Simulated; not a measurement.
# HoSe2, r2SCAN: a self-consistent calculation at fixed positions

Program: an electronic-structure code (development build), plane waves with its own PAW datasets. The cell is a known structure type with other elements put in, at an estimated volume. It was generated, and needn't be a real material.

## Input

Lengths are in Å, energies in eV and positions fractional. Keys for the starting density, mixing and convergence are left out.

```yaml
crystal:
  lattice:
    - [3.75309503, 0.0, 0.0]
    - [-1.87654751, 3.25027861, 0.0]
    - [0.0, 0.0, 6.36847043]
  atoms:
    - { symbol: Ho, position: [0.0, 0.0, 0.0] }
    - { symbol: Se, position: [0.3333, 0.6667, 0.25] }
    - { symbol: Se, position: [0.6667, 0.3333, 0.75] }
kpoints:
  mp_grid: { grid: [6, 6, 3], shift: [0.0, 0.0, 0.0] }
magnetization:
  spin_polarized: false
scf:
  occupations: { method: fermi_dirac, width: 0.0629 }
  lower_state_search: standard
hamiltonian:
  pseudopotentials: { kind: paw }
  xc: r2scan
basis:
  ecutwfc: 500
```

## Result

- Free energy: -22287.8652 eV per cell, -7429.2884 eV per atom (its zero depends on the PAW datasets)
- Energy extrapolated to zero smearing: -22287.7967 eV per cell
- Valence electrons: 53
- k-points at the start of the run: 34
- Spin: not polarised

Electrons near each atom are the smooth valence density's integral over a sphere (radii in Å: Ho 1.40, Se 1.40). The spheres may overlap, only waves up to 11 Å⁻¹ are summed, and the values aren't ionic charges.

| Atom | Electrons |
|---|---|
| Ho 1 | 19.12 |
| Se 2 | 15.11 |
| Se 3 | 15.11 |

Long-wave Fourier components of the smooth valence density, as the integral over the cell of the density times exp(-iG·r), in electrons:

| h k l | d, Å | Re | Im |
|---|---|---|---|
| 0 0 1 | 6.369 | 18.5 | 0.00 |
| 1 0 0 | 3.250 | 2.75 | 0.00 |
| 0 1 0 | 3.250 | 2.75 | 0.00 |
| 1 -1 0 | 3.250 | 2.72 | 0.00 |
| 0 0 2 | 3.184 | -8.55 | 0.00 |
| 0 1 1 | 2.895 | 31.6 | 0.00 |
| 0 1 -1 | 2.895 | -5.34 | 0.00 |
| 1 0 1 | 2.895 | -5.34 | 0.00 |
| 1 0 -1 | 2.895 | 31.6 | 0.00 |
| 1 -1 1 | 2.895 | 31.5 | 0.00 |
| 1 -1 -1 | 2.895 | -5.33 | 0.00 |
| 0 1 2 | 2.275 | 19.7 | 0.00 |
| 0 1 -2 | 2.275 | 19.4 | 0.00 |
| 1 0 2 | 2.275 | 19.4 | 0.00 |

This state isn't known to be the ground state. Spin polarisation was switched off, and a magnetic state may lie much lower.
